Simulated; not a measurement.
# Ca2Ag2, PBE: a self-consistent calculation at fixed positions

Program: an electronic-structure code (development build), plane waves with its own PAW datasets. The cell is strained, with displaced atoms. It was generated, and needn't be a real material.

## Input

Lengths are in Å, energies in eV and positions fractional. Keys for the starting density, mixing and convergence are left out.

```yaml
crystal:
  lattice:
    - [4.148206, 0.012358, -0.00222]
    - [2.056658, -5.796707, 0.02475]
    - [0.002547, 0.02101, -4.678878]
  atoms:
    - { symbol: Ca, position: [0.151369, 0.748361, 0.751187] }
    - { symbol: Ca, position: [0.870452, 0.271727, 0.286757] }
    - { symbol: Ag, position: [0.422538, 0.130091, 0.72093] }
    - { symbol: Ag, position: [0.550598, 0.874725, 0.229013] }
kpoints:
  mp_grid: { grid: [5, 3, 4], shift: [0.5, 0.0, 0.0] }
magnetization:
  spin_polarized: false
scf:
  occupations: { method: fermi_dirac, width: 0.0753 }
  lower_state_search: "off"
hamiltonian:
  pseudopotentials: { kind: paw }
  xc: pbe
basis:
  ecutwfc: 420
```

## Result

- Free energy: -18815.9344 eV per cell, -4703.9836 eV per atom (its zero depends on the PAW datasets)
- Energy extrapolated to zero smearing: -18815.9169 eV per cell
- Valence electrons: 58
- k-points at the start of the run: 31
- Spin: not polarised

Electrons near each atom are the smooth valence density's integral over a sphere (radii in Å: Ca 1.40, Ag 1.40). The spheres may overlap, only waves up to 11 Å⁻¹ are summed, and the values aren't ionic charges.

| Atom | Electrons |
|---|---|
| Ca 1 | 8.39 |
| Ca 2 | 8.38 |
| Ag 3 | 18.12 |
| Ag 4 | 18.10 |

Long-wave Fourier components of the smooth valence density, as the integral over the cell of the density times exp(-iG·r), in electrons:

| h k l | d, Å | Re | Im |
|---|---|---|---|
| 0 1 0 | 5.803 | 22.4 | -0.28 |
| 0 0 1 | 4.679 | -2.45 | 0.07 |
| 1 0 0 | 3.913 | -18.6 | -2.90 |
| 1 1 0 | 3.899 | -17.5 | -3.19 |
| 0 1 -1 | 3.658 | -7.92 | 4.35 |
| 0 1 1 | 3.626 | 7.36 | 5.13 |
| 1 0 1 | 3.008 | 17.8 | 1.08 |
| 1 1 -1 | 2.998 | 17.1 | -1.00 |
| 1 0 -1 | 2.996 | -18.5 | 0.20 |
| 1 1 1 | 2.992 | -17.2 | 0.03 |
| 0 2 0 | 2.901 | -11.6 | 1.38 |
| 1 -1 0 | 2.838 | -17.3 | -0.82 |
| 1 2 0 | 2.821 | -16.3 | 1.04 |
| 0 2 -1 | 2.476 | -21.2 | 3.99 |

This state isn't known to be the ground state.
